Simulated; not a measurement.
# Na4S4C4N4, PBE: a self-consistent calculation at fixed positions

Program: an electronic-structure code (development build), plane waves with its own PAW datasets. The cell matches entry 2106742 of the Crystallography Open Database, at 1.023 times its volume per atom.

## Input

Lengths are in Å, energies in eV and positions fractional. Keys for the starting density, mixing and convergence are left out.

```yaml
crystal:
  lattice:
    - [13.48183, 0.0, 0.0]
    - [0.0, 4.121127, 0.0]
    - [0.0, 0.0, 5.703076]
  atoms:
    - { symbol: Na, position: [0.3919, 0.25, 0.9337] }
    - { symbol: Na, position: [0.1081, 0.75, 0.4337] }
    - { symbol: Na, position: [0.8919, 0.25, 0.5663] }
    - { symbol: Na, position: [0.6081, 0.75, 0.0663] }
    - { symbol: S, position: [0.1856, 0.25, 0.1137] }
    - { symbol: S, position: [0.3144, 0.75, 0.6137] }
    - { symbol: S, position: [0.6856, 0.25, 0.3863] }
    - { symbol: S, position: [0.8144, 0.75, 0.8863] }
    - { symbol: C, position: [0.1127, 0.25, 0.8758] }
    - { symbol: C, position: [0.3873, 0.75, 0.3758] }
    - { symbol: C, position: [0.6127, 0.25, 0.6242] }
    - { symbol: C, position: [0.8873, 0.75, 0.1242] }
    - { symbol: "N", position: [0.0627, 0.25, 0.7066] }
    - { symbol: "N", position: [0.4373, 0.75, 0.2066] }
    - { symbol: "N", position: [0.5627, 0.25, 0.7934] }
    - { symbol: "N", position: [0.9373, 0.75, 0.2934] }
kpoints:
  mp_grid: { grid: [2, 5, 3], shift: [0.0, 0.0, 0.0] }
magnetization:
  spin_polarized: false
scf:
  occupations: { method: gaussian, width: 0.0112 }
  lower_state_search: "off"
hamiltonian:
  pseudopotentials: { kind: paw }
  xc: pbe
basis:
  ecutwfc: 420
```

## Result

- Free energy: -12099.2914 eV per cell, -756.2057 eV per atom (its zero depends on the PAW datasets)
- Energy extrapolated to zero smearing: -12099.2914 eV per cell
- Valence electrons: 96
- k-points at the start of the run: 12
- Spin: not polarised

Electrons near each atom are the smooth valence density's integral over a sphere (radii in Å: Na 1.40, S 1.32, C 1.06, N 1.02). The spheres may overlap, only waves up to 11 Å⁻¹ are summed, and the values aren't ionic charges.

| Atom | Electrons |
|---|---|
| Na 1 | 8.23 |
| Na 2 | 8.23 |
| Na 3 | 8.23 |
| Na 4 | 8.23 |
| S 5 | 5.60 |
| S 6 | 5.60 |
| S 7 | 5.60 |
| S 8 | 5.60 |
| C 9 | 4.77 |
| C 10 | 4.77 |
| C 11 | 4.77 |
| C 12 | 4.77 |
| N 13 | 5.31 |
| N 14 | 5.31 |
| N 15 | 5.31 |
| N 16 | 5.31 |

Long-wave Fourier components of the smooth valence density, as its integral over the cell times exp(-iG·r), in electrons:

| h k l | d, Å | Re | Im |
|---|---|---|---|
| 2 0 0 | 6.741 | 8.19 | 0.00 |
| 1 0 1 | 5.253 | -14.4 | 0.00 |
| 1 0 -1 | 5.253 | -14.4 | 0.00 |
| 2 0 1 | 4.354 | -0.15 | 0.00 |
| 2 0 -1 | 4.354 | 0.15 | 0.00 |
| 3 0 1 | 3.530 | -3.28 | 0.00 |
| 3 0 -1 | 3.530 | -3.28 | 0.00 |
| 2 1 0 | 3.516 | -2.87 | 0.00 |
| 2 -1 0 | 3.516 | 2.87 | 0.00 |
| 4 0 0 | 3.370 | -35.3 | 0.00 |
| 0 1 1 | 3.340 | 24.5 | 0.00 |
| 0 1 -1 | 3.340 | -24.5 | 0.00 |
| 1 1 1 | 3.242 | -26.8 | 0.00 |
| 1 1 -1 | 3.242 | -26.8 | 0.00 |

This state isn't known to be the ground state.
